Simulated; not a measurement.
# Mn2S2, PBE +U: a self-consistent calculation at fixed positions

Program: an electronic-structure code (development build), plane waves with its own PAW datasets. The cell is a known structure type with other elements put in, at an estimated volume. It was generated, and needn't be a real material.

## Input

Lengths are in Å, energies in eV and positions fractional. Keys for the starting density, mixing and convergence are left out.

```yaml
crystal:
  lattice:
    - [2.64397477, 2.64397477, 0.0]
    - [-2.64397477, 2.64397477, 0.0]
    - [0.0, 0.0, 5.28794955]
  atoms:
    - { symbol: Mn, position: [0.0, 0.0, 0.0], spin: 5.0 }
    - { symbol: Mn, position: [0.5, 0.5, 0.5], spin: -5.0 }
    - { symbol: S, position: [0.0, 0.0, 0.5] }
    - { symbol: S, position: [0.5, 0.5, 0.0] }
kpoints:
  mp_grid: { grid: [5, 5, 4], shift: [0.5, 0.5, 0.0] }
magnetization:
  spin_polarized: true
scf:
  occupations: { method: gaussian, width: 0.0986 }
hamiltonian:
  pseudopotentials: { kind: paw }
  xc: pbe
  hubbard:
    projectors: all-electron-ortho-atomic
    sites: [{ species: Mn, l: d, u_eff: 2.0 }]
basis:
  ecutwfc: 420
```

## Result

- Free energy: -9602.8810 eV per cell, -2400.7203 eV per atom (its zero depends on the PAW datasets)
- Energy extrapolated to zero smearing: -9602.8810 eV per cell
- Valence electrons: 42
- k-points at the start of the run: 18
- Spin: collinear
- Total spin moment of the cell: about 0.0 μB

Electrons near each atom are the smooth valence density's integral over a sphere (radii in Å: Mn 1.40, S 1.32). The spheres may overlap, only waves up to 11 Å⁻¹ are summed, and the values aren't ionic charges. The spin moments are the program's own, from other spheres that don't overlap.

| Atom | Electrons | Spin moment, μB |
|---|---|---|
| Mn 1 | 13.83 | 4.45 |
| Mn 2 | 13.83 | -4.45 |
| S 3 | 5.41 | -0.05 |
| S 4 | 5.41 | 0.05 |

Long-wave Fourier components of the smooth valence density, as its integral over the cell times exp(-iG·r), in electrons:

| h k l | d, Å | Re | Im |
|---|---|---|---|
| 0 1 1 | 3.053 | 15.3 | 0.00 |
| 0 1 -1 | 3.053 | 15.3 | 0.00 |
| 1 0 1 | 3.053 | 15.3 | 0.00 |
| 1 0 -1 | 3.053 | 15.3 | 0.00 |
| 0 0 2 | 2.644 | 23.1 | 0.00 |
| 1 1 0 | 2.644 | 23.1 | 0.00 |
| 1 -1 0 | 2.644 | 23.1 | 0.00 |
| 1 1 2 | 1.870 | 15.2 | 0.00 |
| 1 1 -2 | 1.870 | 15.2 | 0.00 |
| 1 -1 2 | 1.870 | 15.2 | 0.00 |
| 1 -1 -2 | 1.870 | 15.2 | 0.00 |
| 0 2 0 | 1.870 | 15.2 | 0.00 |
| 2 0 0 | 1.870 | 15.2 | 0.00 |
| 0 1 3 | 1.594 | 11.5 | 0.00 |

This state isn't known to be the ground state.
